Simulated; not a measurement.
# AlS8Mo4, PBE: a self-consistent calculation at fixed positions

Program: an electronic-structure code (development build), plane waves with its own PAW datasets. The cell is strained, with displaced atoms. It was generated, and needn't be a real material.

## Input

Lengths are in Å, energies in eV and positions fractional. Keys for the starting density, mixing and convergence are left out.

```yaml
crystal:
  lattice:
    - [0.005257, 4.836865, 4.815548]
    - [4.850982, -0.005565, 4.82637]
    - [4.846729, 4.843434, -0.001312]
  atoms:
    - { symbol: Al, position: [0.988141, 0.995997, 0.992059] }
    - { symbol: S, position: [0.610435, 0.65953, 0.650176] }
    - { symbol: S, position: [0.068367, 0.659459, 0.638609] }
    - { symbol: S, position: [0.639667, 0.588926, 0.091406] }
    - { symbol: S, position: [0.624049, 0.107104, 0.620502] }
    - { symbol: S, position: [0.154884, 0.122711, 0.129783] }
    - { symbol: S, position: [0.583161, 0.110507, 0.143801] }
    - { symbol: S, position: [0.136992, 0.114156, 0.600555] }
    - { symbol: S, position: [0.120691, 0.620882, 0.128453] }
    - { symbol: Mo, position: [0.422048, 0.401196, 0.371474] }
    - { symbol: Mo, position: [0.788442, 0.387578, 0.404979] }
    - { symbol: Mo, position: [0.412055, 0.403231, 0.802467] }
    - { symbol: Mo, position: [0.374517, 0.810958, 0.410653] }
kpoints:
  mp_grid: { grid: [3, 3, 3], shift: [0.0, 0.5, 0.5] }
magnetization:
  spin_polarized: false
scf:
  occupations: { method: fermi_dirac }
  lower_state_search: "off"
hamiltonian:
  pseudopotentials: { kind: paw }
  xc: pbe
basis:
  ecutwfc: 420
```

## Result

- Free energy: -27585.7648 eV per cell, -2121.9819 eV per atom (its zero depends on the PAW datasets)
- Energy extrapolated to zero smearing: -27585.6876 eV per cell
- Valence electrons: 107
- k-points at the start of the run: 14
- Spin: not polarised

Electrons near each atom are the smooth valence density's integral over a sphere (radii in Å: Al 1.40, S 1.32, Mo 1.40). The spheres may overlap, only waves up to 11 Å⁻¹ are summed, and the values aren't ionic charges.

| Atom | Electrons |
|---|---|
| Al 1 | 2.66 |
| S 2 | 5.54 |
| S 3 | 5.42 |
| S 4 | 5.86 |
| S 5 | 5.81 |
| S 6 | 5.44 |
| S 7 | 5.53 |
| S 8 | 5.52 |
| S 9 | 5.50 |
| Mo 10 | 13.26 |
| Mo 11 | 13.02 |
| Mo 12 | 12.93 |
| Mo 13 | 13.04 |

Long-wave Fourier components of the smooth valence density, as its integral over the cell times exp(-iG·r), in electrons:

| h k l | d, Å | Re | Im |
|---|---|---|---|
| 0 1 0 | 5.593 | -19.8 | -8.61 |
| 0 0 1 | 5.587 | -21.5 | -9.58 |
| 1 1 1 | 5.585 | -21.7 | 8.72 |
| 1 0 0 | 5.576 | -24.2 | -8.71 |
| 0 1 1 | 4.846 | 4.50 | 0.17 |
| 1 0 1 | 4.843 | 9.47 | 0.29 |
| 1 1 0 | 4.822 | 16.3 | -0.05 |
| 1 1 2 | 3.426 | 3.42 | 0.23 |
| 1 -1 0 | 3.425 | 3.13 | -6.45 |
| 1 2 1 | 3.421 | 3.20 | 4.96 |
| 0 1 -1 | 3.421 | 3.82 | -0.59 |
| 1 0 -1 | 3.415 | 4.97 | -1.57 |
| 2 1 1 | 3.413 | 6.33 | 0.32 |
| 0 2 1 | 2.923 | 10.4 | -12.6 |

This state isn't known to be the ground state.
